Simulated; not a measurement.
# S6P2Tl2, PBE: a self-consistent calculation at fixed positions

Program: an electronic-structure code (development build), plane waves with its own PAW datasets. The cell is disordered. It was generated, and needn't be a real material.

## Input

Lengths are in Å, energies in eV and positions fractional. Keys for the starting density, mixing and convergence are left out.

```yaml
crystal:
  lattice:
    - [5.59275, -0.038213, -1.378639]
    - [-0.388585, 6.764693, -0.21515]
    - [0.204308, -2.157978, 7.366714]
  atoms:
    - { symbol: S, position: [0.964529, 0.944742, 0.155676] }
    - { symbol: S, position: [0.962791, 0.432901, 0.402682] }
    - { symbol: P, position: [0.922165, 0.610718, 0.791987] }
    - { symbol: P, position: [0.759248, 0.857692, 0.562233] }
    - { symbol: Tl, position: [0.820662, 0.248288, 0.937171] }
    - { symbol: Tl, position: [0.450175, 0.802205, 0.876903] }
    - { symbol: S, position: [0.253326, 0.781314, 0.398944] }
    - { symbol: S, position: [0.576075, 0.114265, 0.338742] }
    - { symbol: S, position: [0.213977, 0.138425, 0.701127] }
    - { symbol: S, position: [0.560352, 0.568618, 0.184539] }
kpoints:
  mp_grid: { grid: [3, 3, 3], shift: [0.5, 0.0, 0.0] }
magnetization:
  spin_polarized: false
scf:
  occupations: { method: gaussian, width: 0.1427 }
  lower_state_search: "off"
hamiltonian:
  pseudopotentials: { kind: paw }
  xc: pbe
basis:
  ecutwfc: 420
```

## Result

- Free energy: -29803.4145 eV per cell, -2980.3414 eV per atom (its zero depends on the PAW datasets)
- Energy extrapolated to zero smearing: -29803.3658 eV per cell
- Valence electrons: 72
- k-points at the start of the run: 14
- Spin: not polarised

Electrons near each atom are the smooth valence density's integral over a sphere (radii in Å: S 1.32, P 1.39, Tl 1.40). The spheres may overlap, only waves up to 11 Å⁻¹ are summed, and the values aren't ionic charges.

| Atom | Electrons |
|---|---|
| S 1 | 4.87 |
| S 2 | 4.81 |
| P 3 | 3.86 |
| P 4 | 3.75 |
| Tl 5 | 11.12 |
| Tl 6 | 11.12 |
| S 7 | 4.82 |
| S 8 | 4.83 |
| S 9 | 4.91 |
| S 10 | 4.89 |

Long-wave Fourier components of the smooth valence density, as the integral over the cell of the density times exp(-iG·r), in electrons:

| h k l | d, Å | Re | Im |
|---|---|---|---|
| 0 0 1 | 7.098 | 8.16 | 3.31 |
| 0 1 0 | 6.388 | 6.66 | 4.39 |
| 0 1 -1 | 5.796 | 1.14 | -4.90 |
| 1 0 0 | 5.596 | -0.54 | 8.26 |
| 1 0 -1 | 4.990 | -5.21 | 7.53 |
| 1 -1 0 | 4.501 | -12.8 | 7.50 |
| 1 1 -1 | 4.183 | 2.59 | -2.93 |
| 0 1 1 | 4.119 | 0.10 | 0.65 |
| 1 0 1 | 3.971 | -0.93 | 6.48 |
| 1 1 0 | 3.968 | 5.91 | -13.4 |
| 1 -1 1 | 3.885 | -6.81 | 4.18 |
| 1 -1 -1 | 3.722 | 0.78 | 9.88 |
| 0 1 -2 | 3.658 | 0.57 | -2.34 |
| 0 0 2 | 3.549 | -0.10 | 15.0 |

This state isn't known to be the ground state.
